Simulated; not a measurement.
# Ge4Ca2Be4, a composed functional: a self-consistent calculation at fixed positions

Program: an electronic-structure code (development build), plane waves with its own PAW datasets. The cell is strained, with displaced atoms. It was generated, and needn't be a real material.

## Input

Lengths are in Å, energies in eV and positions fractional. Keys for the starting density, mixing and convergence are left out.

```yaml
crystal:
  lattice:
    - [4.071067, -0.20794, -0.069808]
    - [-0.20794, 4.04634, -0.019761]
    - [-0.172262, -0.048763, 10.081308]
  atoms:
    - { symbol: Ge, position: [0.278518, 0.293125, 0.415672] }
    - { symbol: Ge, position: [0.773791, 0.777716, 0.637564] }
    - { symbol: Ca, position: [0.252654, 0.253287, 0.743003] }
    - { symbol: Ca, position: [0.772089, 0.707538, 0.248735] }
    - { symbol: Be, position: [0.247511, 0.179176, 0.122442] }
    - { symbol: Be, position: [0.749228, 0.801503, 0.890168] }
    - { symbol: Ge, position: [0.774435, 0.248087, 0.98657] }
    - { symbol: Ge, position: [0.246261, 0.786642, 0.984105] }
    - { symbol: Be, position: [0.764827, 0.262009, 0.478514] }
    - { symbol: Be, position: [0.183025, 0.747364, 0.490744] }
kpoints:
  mp_grid: { grid: [5, 5, 2], shift: [0.5, 0.5, 0.5] }
magnetization:
  spin_polarized: false
scf:
  occupations: { method: fermi_dirac }
  lower_state_search: "off"
hamiltonian:
  pseudopotentials: { kind: paw }
  xc: { exchange: { b88: 0.58, pbe: 0.42 }, correlation: pbe }
basis:
  ecutwfc: 420
```

## Result

- Free energy: -21214.5143 eV per cell, -2121.4514 eV per atom (its zero depends on the PAW datasets)
- Energy extrapolated to zero smearing: -21214.4686 eV per cell
- Valence electrons: 84
- k-points at the start of the run: 25
- Spin: not polarised

Electrons near each atom are the smooth valence density's integral over a sphere (radii in Å: Ge 1.40, Ca 1.40, Be 1.31). The spheres may overlap, only waves up to 11 Å⁻¹ are summed, and the values aren't ionic charges.

| Atom | Electrons |
|---|---|
| Ge 1 | 13.35 |
| Ge 2 | 13.02 |
| Ca 3 | 8.55 |
| Ca 4 | 8.46 |
| Be 5 | 1.90 |
| Be 6 | 2.31 |
| Ge 7 | 13.19 |
| Ge 8 | 13.22 |
| Be 9 | 2.08 |
| Be 10 | 2.09 |

Long-wave Fourier components of the smooth valence density, as its integral over the cell times exp(-iG·r), in electrons:

| h k l | d, Å | Re | Im |
|---|---|---|---|
| 0 0 1 | 10.076 | 5.19 | 5.48 |
| 0 0 2 | 5.038 | 15.0 | 2.66 |
| 1 0 0 | 4.053 | 3.04 | -0.08 |
| 0 1 0 | 4.030 | 0.35 | -0.26 |
| 1 0 -1 | 3.807 | 3.57 | 1.23 |
| 0 1 -1 | 3.758 | 6.42 | -2.50 |
| 0 1 1 | 3.726 | 2.64 | 6.97 |
| 1 0 1 | 3.716 | 0.60 | 3.81 |
| 0 0 3 | 3.359 | 27.2 | 0.38 |
| 1 0 -2 | 3.213 | -16.7 | -3.53 |
| 0 1 -2 | 3.166 | -13.9 | -2.58 |
| 0 1 2 | 3.128 | 18.7 | -9.84 |
| 1 0 2 | 3.105 | 16.9 | -8.87 |
| 1 -1 0 | 3.017 | 11.1 | -2.20 |

This state isn't known to be the ground state.
